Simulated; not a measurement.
# TbAg, PBE: a self-consistent calculation at fixed positions

Program: an electronic-structure code (development build), plane waves with its own PAW datasets. The cell is a known structure type with other elements put in, at an estimated volume. It was generated, and needn't be a real material.

## Input

Lengths are in Å, energies in eV and positions fractional. Keys for the starting density, mixing and convergence are left out.

```yaml
crystal:
  lattice:
    - [3.601159, 0.0, 0.0]
    - [0.0, 3.601159, 0.0]
    - [0.0, 0.0, 3.601159]
  atoms:
    - { symbol: Tb, position: [0.5, 0.5, 0.5] }
    - { symbol: Ag, position: [0.0, 0.0, 0.0] }
kpoints:
  mp_grid: { grid: [5, 5, 5], shift: [0.5, 0.5, 0.5] }
magnetization:
  spin_polarized: false
scf:
  occupations: { method: gaussian, width: 0.0113 }
  lower_state_search: "off"
hamiltonian:
  pseudopotentials: { kind: paw }
  xc: pbe
basis:
  ecutwfc: 420
```

## Result

- Free energy: -17529.3969 eV per cell, -8764.6984 eV per atom (its zero depends on the PAW datasets)
- Energy extrapolated to zero smearing: -17529.3946 eV per cell
- Valence electrons: 38
- k-points at the start of the run: 10
- Spin: not polarised

Electrons near each atom are the smooth valence density's integral over a sphere (radii in Å: Tb 1.40, Ag 1.40). The spheres may overlap, only waves up to 11 Å⁻¹ are summed, and the values aren't ionic charges.

| Atom | Electrons |
|---|---|
| Tb 1 | 16.88 |
| Ag 2 | 18.15 |

Long-wave Fourier components of the smooth valence density, as its integral over the cell times exp(-iG·r), in electrons:

| h k l | d, Å | Re | Im |
|---|---|---|---|
| 0 0 1 | 3.601 | 1.03 | 0.00 |
| 0 1 0 | 3.601 | 1.03 | 0.00 |
| 1 0 0 | 3.601 | 1.03 | 0.00 |
| 0 1 1 | 2.546 | 21.1 | 0.00 |
| 0 1 -1 | 2.546 | 21.1 | 0.00 |
| 1 0 1 | 2.546 | 21.1 | 0.00 |
| 1 0 -1 | 2.546 | 21.1 | 0.00 |
| 1 1 0 | 2.546 | 21.1 | 0.00 |
| 1 -1 0 | 2.546 | 21.1 | 0.00 |
| 1 1 1 | 2.079 | 0.49 | 0.00 |
| 1 1 -1 | 2.079 | 0.49 | 0.00 |
| 1 -1 1 | 2.079 | 0.49 | 0.00 |
| 1 -1 -1 | 2.079 | 0.49 | 0.00 |
| 0 0 2 | 1.801 | 13.7 | 0.00 |

A later search on this cell and these settings reached a state 36 meV per atom lower, so the state above isn't the ground state.
